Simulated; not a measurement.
# Re2Ta2Si2, a composed functional: a self-consistent calculation at fixed positions

Program: an electronic-structure code (development build), plane waves with its own PAW datasets. The cell is a known structure type with other elements put in, at an estimated volume. It was generated, and needn't be a real material.

## Input

Lengths are in Å, energies in eV and positions fractional. Keys for the starting density, mixing and convergence are left out.

```yaml
crystal:
  lattice:
    - [3.20303, 0.0, 0.0]
    - [0.0, 3.20303, 0.0]
    - [0.0, 0.0, 8.076264]
  atoms:
    - { symbol: Re, position: [0.75, 0.75, 0.73063] }
    - { symbol: Re, position: [0.25, 0.25, 0.26937] }
    - { symbol: Ta, position: [0.25, 0.25, 0.9146] }
    - { symbol: Ta, position: [0.75, 0.75, 0.0854] }
    - { symbol: Si, position: [0.75, 0.75, 0.4152] }
    - { symbol: Si, position: [0.25, 0.25, 0.5848] }
kpoints:
  mp_grid: { grid: [6, 6, 3], shift: [0.0, 0.0, 0.5] }
magnetization:
  spin_polarized: false
scf:
  occupations: { method: cold, width: 0.1487 }
  lower_state_search: "off"
hamiltonian:
  pseudopotentials: { kind: paw }
  xc: { exchange: r2scan, correlation: pbe }
basis:
  ecutwfc: 500
```

## Result

- Free energy: -42921.0379 eV per cell, -7153.5063 eV per atom (its zero depends on the PAW datasets)
- Energy extrapolated to zero smearing: -42921.0365 eV per cell
- Valence electrons: 64
- k-points at the start of the run: 20
- Spin: not polarised

Electrons near each atom are the smooth valence density's integral over a sphere (radii in Å: Re 1.40, Ta 1.40, Si 1.40). The spheres may overlap, only waves up to 11 Å⁻¹ are summed, and the values aren't ionic charges.

| Atom | Electrons |
|---|---|
| Re 1 | 14.09 |
| Re 2 | 14.09 |
| Ta 3 | 11.85 |
| Ta 4 | 11.85 |
| Si 5 | 4.02 |
| Si 6 | 4.02 |

Long-wave Fourier components of the smooth valence density, as its integral over the cell times exp(-iG·r), in electrons:

| h k l | d, Å | Re | Im |
|---|---|---|---|
| 0 0 1 | 8.076 | 11.1 | 0.00 |
| 0 0 2 | 4.038 | -10.2 | 0.00 |
| 0 1 1 | 2.977 | -8.55 | 0.00 |
| 0 1 -1 | 2.977 | 8.55 | 0.00 |
| 1 0 1 | 2.977 | -8.55 | 0.00 |
| 1 0 -1 | 2.977 | 8.55 | 0.00 |
| 0 0 3 | 2.692 | 4.83 | 0.00 |
| 0 1 2 | 2.510 | 11.4 | 0.00 |
| 0 1 -2 | 2.510 | -11.4 | 0.00 |
| 1 0 2 | 2.510 | 11.4 | 0.00 |
| 1 0 -2 | 2.510 | -11.4 | 0.00 |
| 1 1 0 | 2.265 | -20.6 | 0.00 |
| 1 -1 0 | 2.265 | 20.6 | 0.00 |
| 1 1 1 | 2.181 | -5.30 | 0.00 |

This state isn't known to be the ground state.
